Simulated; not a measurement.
# Sc2Cd6, PBEsol: a self-consistent calculation at fixed positions

Program: an electronic-structure code (development build), plane waves with its own PAW datasets. The cell is strained, with displaced atoms. It was generated, and needn't be a real material.

## Input

Lengths are in Å, energies in eV and positions fractional. Keys for the starting density, mixing and convergence are left out.

```yaml
crystal:
  lattice:
    - [3.198493, 5.499491, -0.057687]
    - [-3.219213, 5.511453, 0.010925]
    - [-0.052602, -0.020699, 4.903134]
  atoms:
    - { symbol: Sc, position: [0.357792, 0.319569, 0.246143] }
    - { symbol: Sc, position: [0.651629, 0.605206, 0.748223] }
    - { symbol: Cd, position: [0.786065, 0.894541, 0.252186] }
    - { symbol: Cd, position: [0.097102, 0.726123, 0.731554] }
    - { symbol: Cd, position: [0.328094, 0.844568, 0.302805] }
    - { symbol: Cd, position: [0.208056, 0.158593, 0.726472] }
    - { symbol: Cd, position: [0.859791, 0.342431, 0.304247] }
    - { symbol: Cd, position: [0.657481, 0.184641, 0.818002] }
kpoints:
  mp_grid: { grid: [3, 3, 4], shift: [0.0, 0.5, 0.5] }
magnetization:
  spin_polarized: false
scf:
  occupations: { method: fermi_dirac }
  lower_state_search: "off"
hamiltonian:
  pseudopotentials: { kind: paw }
  xc: pbesol
basis:
  ecutwfc: 420
```

## Result

- Free energy: -53327.5911 eV per cell, -6665.9489 eV per atom (its zero depends on the PAW datasets)
- Energy extrapolated to zero smearing: -53327.4945 eV per cell
- Valence electrons: 142
- k-points at the start of the run: 18
- Spin: not polarised

Electrons near each atom are the smooth valence density's integral over a sphere (radii in Å: Sc 1.40, Cd 1.40). The spheres may overlap, only waves up to 11 Å⁻¹ are summed, and the values aren't ionic charges.

| Atom | Electrons |
|---|---|
| Sc 1 | 9.50 |
| Sc 2 | 9.51 |
| Cd 3 | 18.85 |
| Cd 4 | 18.77 |
| Cd 5 | 18.84 |
| Cd 6 | 18.85 |
| Cd 7 | 18.86 |
| Cd 8 | 18.96 |

Long-wave Fourier components of the smooth valence density, as its integral over the cell times exp(-iG·r), in electrons:

| h k l | d, Å | Re | Im |
|---|---|---|---|
| 0 1 0 | 5.553 | 17.0 | -5.48 |
| 1 0 0 | 5.535 | 5.22 | 3.15 |
| 1 1 0 | 5.505 | 7.27 | 0.07 |
| 0 0 1 | 4.902 | -8.76 | 0.08 |
| 1 0 -1 | 3.712 | -19.6 | 5.16 |
| 0 1 1 | 3.701 | 9.92 | -9.34 |
| 1 1 -1 | 3.677 | 13.0 | 12.0 |
| 0 1 -1 | 3.649 | -7.03 | -2.39 |
| 1 1 1 | 3.646 | -12.2 | 17.2 |
| 1 0 1 | 3.629 | 6.57 | 11.6 |
| 1 -1 0 | 3.208 | -14.5 | -11.5 |
| 1 2 0 | 3.191 | -14.6 | 18.1 |
| 2 1 0 | 3.180 | -17.0 | 6.99 |
| 0 2 0 | 2.777 | -35.0 | 9.99 |

This state isn't known to be the ground state.
